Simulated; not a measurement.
# S4Al2Cd, PBE with spin-orbit coupling: a self-consistent calculation at fixed positions

Program: an electronic-structure code (development build), plane waves with its own PAW datasets. The cell is a crystal's, with a point defect. It was generated, and needn't be a real material.

## Input

Lengths are in Å, energies in eV and positions fractional. Keys for the starting density, mixing and convergence are left out.

```yaml
crystal:
  lattice:
    - [-0.022231, 5.668087, 0.007331]
    - [5.679769, -0.022231, -0.036748]
    - [2.862849, 2.816129, -5.454858]
  atoms:
    - { symbol: S, position: [0.456864, 0.424686, 0.70587] }
    - { symbol: S, position: [0.632935, 0.152463, 0.241538] }
    - { symbol: Al, position: [0.892906, 0.874677, 0.760877] }
    - { symbol: S, position: [0.122461, 0.630985, 0.275519] }
    - { symbol: Cd, position: [0.47795, 0.508219, 0.028459] }
    - { symbol: S, position: [0.744712, 0.265578, 0.460238] }
    - { symbol: Al, position: [0.970219, 0.007351, 0.002115] }
kpoints:
  mp_grid: { grid: [4, 4, 4], shift: [0.0, 0.0, 0.0] }
magnetization:
  noncollinear: true
  spin_orbit: true
scf:
  occupations: { method: fermi_dirac, width: 0.0903 }
hamiltonian:
  pseudopotentials: { kind: paw_fr }
  xc: pbe
basis:
  ecutwfc: 420
```

## Result

- Free energy: -12937.8041 eV per cell, -1848.2577 eV per atom (its zero depends on the PAW datasets)
- Energy extrapolated to zero smearing: -12937.7609 eV per cell
- Valence electrons: 50
- k-points at the start of the run: 36
- Spin: spinor wavefunctions, with every site's spin moment under 0.01 μB

Electrons near each atom are the smooth valence density's integral over a sphere (radii in Å: S 1.32, Al 1.40, Cd 1.40). The spheres may overlap, only waves up to 11 Å⁻¹ are summed, and the values aren't ionic charges.

| Atom | Electrons |
|---|---|
| S 1 | 5.21 |
| S 2 | 5.47 |
| Al 3 | 1.98 |
| S 4 | 5.24 |
| Cd 5 | 19.04 |
| S 6 | 5.30 |
| Al 7 | 2.02 |

Long-wave Fourier components of the smooth valence density, as its integral over the cell times exp(-iG·r), in electrons:

| h k l | d, Å | Re | Im |
|---|---|---|---|
| 0 0 1 | 5.440 | 12.8 | -7.15 |
| 0 1 1 | 5.061 | -13.3 | 5.77 |
| 1 0 0 | 5.032 | -18.4 | 2.33 |
| 1 0 1 | 5.022 | -13.3 | -5.20 |
| 0 1 0 | 5.008 | -19.2 | -4.67 |
| 1 -1 0 | 4.028 | 10.2 | 1.29 |
| 1 1 1 | 3.996 | 16.3 | -1.14 |
| 1 -1 -1 | 3.254 | 16.1 | -4.59 |
| 1 1 2 | 3.232 | 14.5 | -11.4 |
| 1 -1 1 | 3.220 | 17.0 | 10.7 |
| 1 1 0 | 3.210 | 20.2 | 9.34 |
| 0 1 2 | 3.074 | -10.8 | 4.85 |
| 1 0 -1 | 3.058 | -13.0 | -3.74 |
| 1 0 2 | 3.051 | -12.1 | 7.64 |

This state isn't known to be the ground state.
